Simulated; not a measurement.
# GeSe2, HSE06 with spin-orbit coupling: a self-consistent calculation at fixed positions

Program: an electronic-structure code (development build), plane waves with its own PAW datasets. The cell is a known structure type with other elements put in, at an estimated volume. It was generated, and needn't be a real material.

## Input

Lengths are in Å, energies in eV and positions fractional. Keys for the starting density, mixing and convergence are left out.

```yaml
crystal:
  lattice:
    - [3.552885, 0.0, 0.0]
    - [-1.776442, 3.076894, 0.0]
    - [0.0, 0.0, 6.214897]
  atoms:
    - { symbol: Ge, position: [0.0, 0.0, 0.0] }
    - { symbol: Se, position: [0.3333, 0.6667, 0.25] }
    - { symbol: Se, position: [0.6667, 0.3333, 0.75] }
kpoints:
  mp_grid: { grid: [4, 4, 2], shift: [0, 0, 0] }
magnetization:
  noncollinear: true
  spin_orbit: true
scf:
  occupations: { method: fermi_dirac }
hamiltonian:
  pseudopotentials: { kind: paw_fr }
  xc: hse06
basis:
  ecutwfc: 420
```

## Result

The hybrid ran on the mesh above. Its free energy and density were then corrected to a 6×6×3 mesh, by adding the change that a PBE run showed between the two meshes.

- Free energy: -15234.8658 eV per cell, -5078.2886 eV per atom (its zero depends on the PAW datasets)
- Valence electrons: 46
- k-points at the start of the run: 14
- Spin: spinor wavefunctions, with every site's spin moment under 0.01 μB

Electrons near each atom are the smooth valence density's integral over a sphere (radii in Å: Ge 1.40, Se 1.40). The spheres may overlap, only waves up to 11 Å⁻¹ are summed, and the values aren't ionic charges.

| Atom | Electrons |
|---|---|
| Ge 1 | 12.97 |
| Se 2 | 15.03 |
| Se 3 | 15.03 |

Long-wave Fourier components of the smooth valence density, as the integral over the cell of the density times exp(-iG·r), in electrons:

| h k l | d, Å | Re | Im |
|---|---|---|---|
| 0 0 1 | 6.215 | 12.5 | 0.00 |
| 0 0 2 | 3.107 | -12.4 | 0.00 |
| 0 1 0 | 3.077 | -1.33 | 0.00 |
| 1 0 0 | 3.077 | -1.33 | 0.00 |
| 1 -1 0 | 3.077 | -1.34 | 0.00 |
| 0 1 1 | 2.757 | 26.9 | 0.00 |
| 0 1 -1 | 2.757 | -8.70 | 0.00 |
| 1 0 1 | 2.757 | -8.70 | 0.00 |
| 1 0 -1 | 2.757 | 26.9 | 0.00 |
| 1 -1 1 | 2.757 | 26.9 | 0.00 |
| 1 -1 -1 | 2.757 | -8.69 | 0.00 |
| 0 1 2 | 2.186 | 16.3 | 0.00 |
| 0 1 -2 | 2.186 | 16.2 | 0.00 |
| 1 0 2 | 2.186 | 16.2 | 0.00 |

This state isn't known to be the ground state.
